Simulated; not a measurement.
# Cu4Ge4Er3, r2SCAN: a self-consistent calculation at fixed positions

Program: an electronic-structure code (development build), plane waves with its own PAW datasets. The cell is a slab in vacuum. It was generated, and needn't be a real material.

## Input

Lengths are in Å, energies in eV and positions fractional. Keys for the starting density, mixing and convergence are left out.

```yaml
crystal:
  lattice:
    - [4.170488, 0.0, 0.0]
    - [-1.875799, 12.182628, 0.0]
    - [0.0, 0.0, 15.658644]
  atoms:
    - { symbol: Cu, position: [0.128257, 0.303474, 0.196357] }
    - { symbol: Cu, position: [0.618738, 0.249181, 0.052458] }
    - { symbol: Cu, position: [0.255193, 0.572921, 0.04713] }
    - { symbol: Cu, position: [0.465529, 0.966341, 0.203956] }
    - { symbol: Ge, position: [0.326886, 0.63894, 0.197894] }
    - { symbol: Ge, position: [0.464114, 0.913653, 0.052668] }
    - { symbol: Ge, position: [0.190165, 0.362091, 0.032324] }
    - { symbol: Ge, position: [0.609436, 0.184527, 0.212132] }
    - { symbol: Er, position: [0.899914, 0.771676, 0.116143] }
    - { symbol: Er, position: [0.046636, 0.089797, 0.099252] }
    - { symbol: Er, position: [0.738306, 0.462291, 0.146682] }
kpoints:
  mp_grid: { grid: [5, 2, 1], shift: [0.5, 0.5, 0.0] }
magnetization:
  spin_polarized: false
scf:
  occupations: { method: fermi_dirac }
  lower_state_search: standard
hamiltonian:
  pseudopotentials: { kind: paw }
  xc: r2scan
basis:
  ecutwfc: 500
```

## Result

- Free energy: -80023.1703 eV per cell, -7274.8337 eV per atom (its zero depends on the PAW datasets)
- Energy extrapolated to zero smearing: -80022.5448 eV per cell
- Valence electrons: 198
- k-points at the start of the run: 5
- Spin: not polarised

Electrons near each atom are the smooth valence density's integral over a sphere (radii in Å: Cu 1.40, Ge 1.40, Er 1.40). The spheres may overlap, only waves up to 11 Å⁻¹ are summed, and the values aren't ionic charges.

| Atom | Electrons |
|---|---|
| Cu 1 | 18.46 |
| Cu 2 | 18.51 |
| Cu 3 | 18.36 |
| Cu 4 | 18.28 |
| Ge 5 | 12.82 |
| Ge 6 | 12.88 |
| Ge 7 | 12.91 |
| Ge 8 | 12.89 |
| Er 9 | 19.91 |
| Er 10 | 19.93 |
| Er 11 | 19.95 |

Long-wave Fourier components of the smooth valence density, as its integral over the cell times exp(-iG·r), in electrons:

| h k l | d, Å | Re | Im |
|---|---|---|---|
| 0 0 1 | 15.659 | 128 | -125 |
| 0 1 0 | 12.183 | -4.83 | -24.8 |
| 0 1 1 | 9.615 | -22.5 | -15.8 |
| 0 1 -1 | 9.615 | 7.41 | -12.2 |
| 0 0 2 | 7.829 | 3.62 | -129 |
| 0 1 2 | 6.586 | -18.6 | 3.61 |
| 0 1 -2 | 6.586 | -0.24 | -0.77 |
| 0 2 0 | 6.091 | -4.76 | 2.56 |
| 0 2 1 | 5.677 | -3.48 | 6.83 |
| 0 2 -1 | 5.677 | -1.05 | 0.78 |
| 0 0 3 | 5.220 | -42.8 | -48.8 |
| 0 2 2 | 4.808 | 0.35 | 5.29 |
| 0 2 -2 | 4.808 | 0.31 | 2.97 |
| 0 1 3 | 4.798 | 0.34 | 2.59 |

This state isn't known to be the ground state.
